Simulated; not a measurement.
# PbTiO3, a composed functional: a self-consistent calculation at fixed positions

Program: an electronic-structure code (development build), plane waves with its own PAW datasets. The cell is strained, with displaced atoms. It was generated, and needn't be a real material.

## Input

Lengths are in Å, energies in eV and positions fractional. Keys for the starting density, mixing and convergence are left out.

```yaml
crystal:
  lattice:
    - [4.049555, 0.105676, -0.072077]
    - [0.105676, 4.087558, -0.115258]
    - [-0.072077, -0.115258, 3.869921]
  atoms:
    - { symbol: Pb, position: [0.997882, 0.001848, 0.987637] }
    - { symbol: Ti, position: [0.517968, 0.495344, 0.520235], spin: 1.0 }
    - { symbol: O, position: [0.00767, 0.522921, 0.527663] }
    - { symbol: O, position: [0.510498, 0.980165, 0.50702] }
    - { symbol: O, position: [0.484189, 0.487177, 0.988639] }
kpoints:
  mp_grid: { grid: [3, 3, 3], shift: [0, 0, 0] }
magnetization:
  spin_polarized: true
scf:
  occupations: { method: fermi_dirac }
hamiltonian:
  pseudopotentials: { kind: paw }
  xc: { preset: r2scan0, exx: 0.378 }
basis:
  ecutwfc: 500
```

## Result

The hybrid ran on the mesh above. Its free energy and density were then corrected to a 5×5×5 mesh, by adding the change that an r2SCAN run showed between the two meshes.

- Free energy: -16127.2994 eV per cell, -3225.4599 eV per atom (its zero depends on the PAW datasets)
- Valence electrons: 44
- k-points at the start of the run: 14
- Spin: collinear, with every site's spin moment under 0.01 μB

Electrons near each atom are the smooth valence density's integral over a sphere (radii in Å: Pb 1.40, Ti 1.40, O 0.95). The spheres may overlap, only waves up to 11 Å⁻¹ are summed, and the values aren't ionic charges.

| Atom | Electrons |
|---|---|
| Pb 1 | 11.71 |
| Ti 2 | 11.59 |
| O 3 | 5.74 |
| O 4 | 5.73 |
| O 5 | 5.80 |

Long-wave Fourier components of the smooth valence density, as the integral over the cell of the density times exp(-iG·r), in electrons:

| h k l | d, Å | Re | Im |
|---|---|---|---|
| 0 1 0 | 4.078 | -4.26 | 0.63 |
| 1 0 0 | 4.044 | -4.21 | 0.66 |
| 0 0 1 | 3.863 | -4.18 | 3.26 |
| 1 1 0 | 2.947 | 9.66 | 0.80 |
| 0 1 -1 | 2.888 | 9.43 | -0.22 |
| 1 0 -1 | 2.842 | 9.35 | -1.08 |
| 1 -1 0 | 2.802 | 9.26 | -0.27 |
| 1 0 1 | 2.747 | 8.94 | -1.25 |
| 0 1 1 | 2.729 | 8.77 | -2.59 |
| 1 1 -1 | 2.421 | 11.5 | 0.04 |
| 1 -1 1 | 2.285 | 10.8 | 1.23 |
| 1 1 1 | 2.272 | 10.4 | 1.24 |
| 1 -1 -1 | 2.252 | 10.3 | 0.05 |
| 0 2 0 | 2.039 | 18.5 | 0.56 |

This state isn't known to be the ground state. A hybrid can settle in a wrong state on a partly filled d or f shell, so these values are doubtful.
